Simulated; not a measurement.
# Na2Ta2Ge2O10, PBE: a self-consistent calculation at fixed positions

Program: an electronic-structure code (development build), plane waves with its own PAW datasets. The cell matches entry 2102920 of the Crystallography Open Database, at 0.990 times its volume per atom.

## Input

Lengths are in Å, energies in eV and positions fractional. Keys for the starting density, mixing and convergence are left out.

```yaml
crystal:
  lattice:
    - [3.41584, 4.451955, 0.0]
    - [3.41584, -4.451955, 0.0]
    - [3.108155, 0.0, -6.708821]
  atoms:
    - { symbol: Na, position: [0.32594, 0.67406, 0.25] }
    - { symbol: Na, position: [0.67406, 0.32594, 0.75] }
    - { symbol: Ta, position: [0.0, 0.0, 0.0] }
    - { symbol: Ta, position: [0.0, 0.0, 0.5] }
    - { symbol: Ge, position: [0.31758, 0.68242, 0.75] }
    - { symbol: Ge, position: [0.68242, 0.31758, 0.25] }
    - { symbol: O, position: [0.06634, 0.93366, 0.25] }
    - { symbol: O, position: [0.93366, 0.06634, 0.75] }
    - { symbol: O, position: [0.63408, 0.75742, 0.58882] }
    - { symbol: O, position: [0.24258, 0.36592, 0.91118] }
    - { symbol: O, position: [0.36592, 0.24258, 0.41118] }
    - { symbol: O, position: [0.75742, 0.63408, 0.08882] }
    - { symbol: O, position: [0.30306, 0.89238, 0.88763] }
    - { symbol: O, position: [0.10762, 0.69694, 0.61237] }
    - { symbol: O, position: [0.69694, 0.10762, 0.11237] }
    - { symbol: O, position: [0.89238, 0.30306, 0.38763] }
kpoints:
  mp_grid: { grid: [4, 4, 3], shift: [0.0, 0.0, 0.5] }
magnetization:
  spin_polarized: false
scf:
  occupations: { method: fermi_dirac, width: 0.107 }
  lower_state_search: "off"
hamiltonian:
  pseudopotentials: { kind: paw }
  xc: pbe
basis:
  ecutwfc: 420
```

## Result

- Free energy: -37113.3344 eV per cell, -2319.5834 eV per atom (its zero depends on the PAW datasets)
- Energy extrapolated to zero smearing: -37113.3344 eV per cell
- Valence electrons: 132
- k-points at the start of the run: 17
- Spin: not polarised

Electrons near each atom are the smooth valence density's integral over a sphere (radii in Å: Na 1.40, Ta 1.40, Ge 1.40, O 0.95). The spheres may overlap, only waves up to 11 Å⁻¹ are summed, and the values aren't ionic charges.

| Atom | Electrons |
|---|---|
| Na 1 | 8.32 |
| Na 2 | 8.32 |
| Ta 3 | 11.93 |
| Ta 4 | 11.93 |
| Ge 5 | 15.09 |
| Ge 6 | 15.09 |
| O 7 | 5.83 |
| O 8 | 5.83 |
| O 9 | 5.83 |
| O 10 | 5.83 |
| O 11 | 5.83 |
| O 12 | 5.83 |
| O 13 | 5.81 |
| O 14 | 5.81 |
| O 15 | 5.81 |
| O 16 | 5.81 |

Long-wave Fourier components of the smooth valence density, as its integral over the cell times exp(-iG·r), in electrons:

| h k l | d, Å | Re | Im |
|---|---|---|---|
| 0 1 0 | 5.087 | 10.7 | 0.00 |
| 1 0 0 | 5.087 | 10.7 | 0.00 |
| 0 1 1 | 4.960 | -12.9 | 0.00 |
| 1 0 1 | 4.960 | 12.9 | 0.00 |
| 1 -1 0 | 4.452 | -1.34 | 0.00 |
| 1 -1 1 | 3.709 | -12.0 | 0.00 |
| 1 -1 -1 | 3.709 | 12.0 | 0.00 |
| 0 1 -1 | 3.512 | 15.8 | 0.00 |
| 1 0 -1 | 3.512 | -15.8 | 0.00 |
| 0 1 2 | 3.389 | 36.5 | 0.00 |
| 1 0 2 | 3.389 | 36.5 | 0.00 |
| 0 0 2 | 3.354 | -17.8 | 0.00 |
| 1 1 0 | 3.099 | 47.1 | 0.00 |
| 1 1 2 | 2.987 | -27.2 | 0.00 |

This state isn't known to be the ground state.
